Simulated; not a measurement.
# Br8Ba4, r2SCAN: a self-consistent calculation at fixed positions

Program: an electronic-structure code (development build), plane waves with its own PAW datasets. The cell is a slab in vacuum. It was generated, and needn't be a real material.

## Input

Lengths are in Å, energies in eV and positions fractional. Keys for the starting density, mixing and convergence are left out.

```yaml
crystal:
  lattice:
    - [8.320367, 0.0, 0.0]
    - [-0.021465, -11.122185, 0.0]
    - [0.0, 0.0, 20.68544536]
  atoms:
    - { symbol: Br, position: [0.009789, 0.737526, 0.53034812] }
    - { symbol: Br, position: [0.435289, 0.199635, 0.51058562] }
    - { symbol: Br, position: [0.547433, 0.573854, 0.48838827] }
    - { symbol: Br, position: [0.998699, 0.06098, 0.48245138] }
    - { symbol: Ba, position: [0.238464, 0.934843, 0.57956505] }
    - { symbol: Ba, position: [0.246773, 0.464679, 0.58908306] }
    - { symbol: Ba, position: [0.750569, 0.348246, 0.41091695] }
    - { symbol: Ba, position: [0.763935, 0.857101, 0.41308933] }
    - { symbol: Br, position: [0.140011, 0.382969, 0.43220439] }
    - { symbol: Br, position: [0.353843, 0.885391, 0.43826539] }
    - { symbol: Br, position: [0.640716, 0.906959, 0.57047157] }
    - { symbol: Br, position: [0.848264, 0.413148, 0.57183365] }
kpoints:
  mp_grid: { grid: [2, 2, 1], shift: [0.0, 0.0, 0.0] }
magnetization:
  spin_polarized: false
scf:
  occupations: { method: fermi_dirac }
  lower_state_search: "off"
hamiltonian:
  pseudopotentials: { kind: paw }
  xc: r2scan
efield:
  axis: 3
  dipole_correction: true
  amplitude: 0.267
basis:
  ecutwfc: 500
```

## Result

- Free energy: -46221.5680 eV per cell, -3851.7973 eV per atom (its zero depends on the PAW datasets)
- Energy extrapolated to zero smearing: -46221.5670 eV per cell
- Valence electrons: 96
- k-points at the start of the run: 4
- Spin: not polarised

Electrons near each atom are the smooth valence density's integral over a sphere (radii in Å: Br 1.40, Ba 1.40). The spheres may overlap, only waves up to 11 Å⁻¹ are summed, and the values aren't ionic charges.

| Atom | Electrons |
|---|---|
| Br 1 | 6.09 |
| Br 2 | 6.04 |
| Br 3 | 6.05 |
| Br 4 | 6.08 |
| Ba 5 | 7.30 |
| Ba 6 | 7.23 |
| Ba 7 | 7.24 |
| Ba 8 | 7.25 |
| Br 9 | 6.06 |
| Br 10 | 6.08 |
| Br 11 | 6.06 |
| Br 12 | 6.05 |

Long-wave Fourier components of the smooth valence density, as its integral over the cell times exp(-iG·r), in electrons:

| h k l | d, Å | Re | Im |
|---|---|---|---|
| 0 0 1 | 20.685 | -86.1 | 0.56 |
| 0 1 0 | 11.122 | 1.72 | 2.21 |
| 0 0 2 | 10.343 | 60.6 | -1.11 |
| 0 1 1 | 9.796 | -4.01 | -2.94 |
| 0 1 -1 | 9.796 | -0.05 | -1.23 |
| 1 0 0 | 8.320 | 2.08 | -0.90 |
| 1 0 1 | 7.719 | 5.62 | 1.43 |
| 1 0 -1 | 7.719 | -8.92 | 1.02 |
| 0 1 2 | 7.574 | 6.14 | 3.00 |
| 0 1 -2 | 7.574 | -0.67 | 0.42 |
| 0 0 3 | 6.895 | -29.0 | 1.55 |
| 1 -1 0 | 6.669 | -1.72 | -0.05 |
| 1 1 0 | 6.656 | -3.84 | -4.08 |
| 1 0 2 | 6.483 | -10.6 | -2.44 |

This state isn't known to be the ground state.
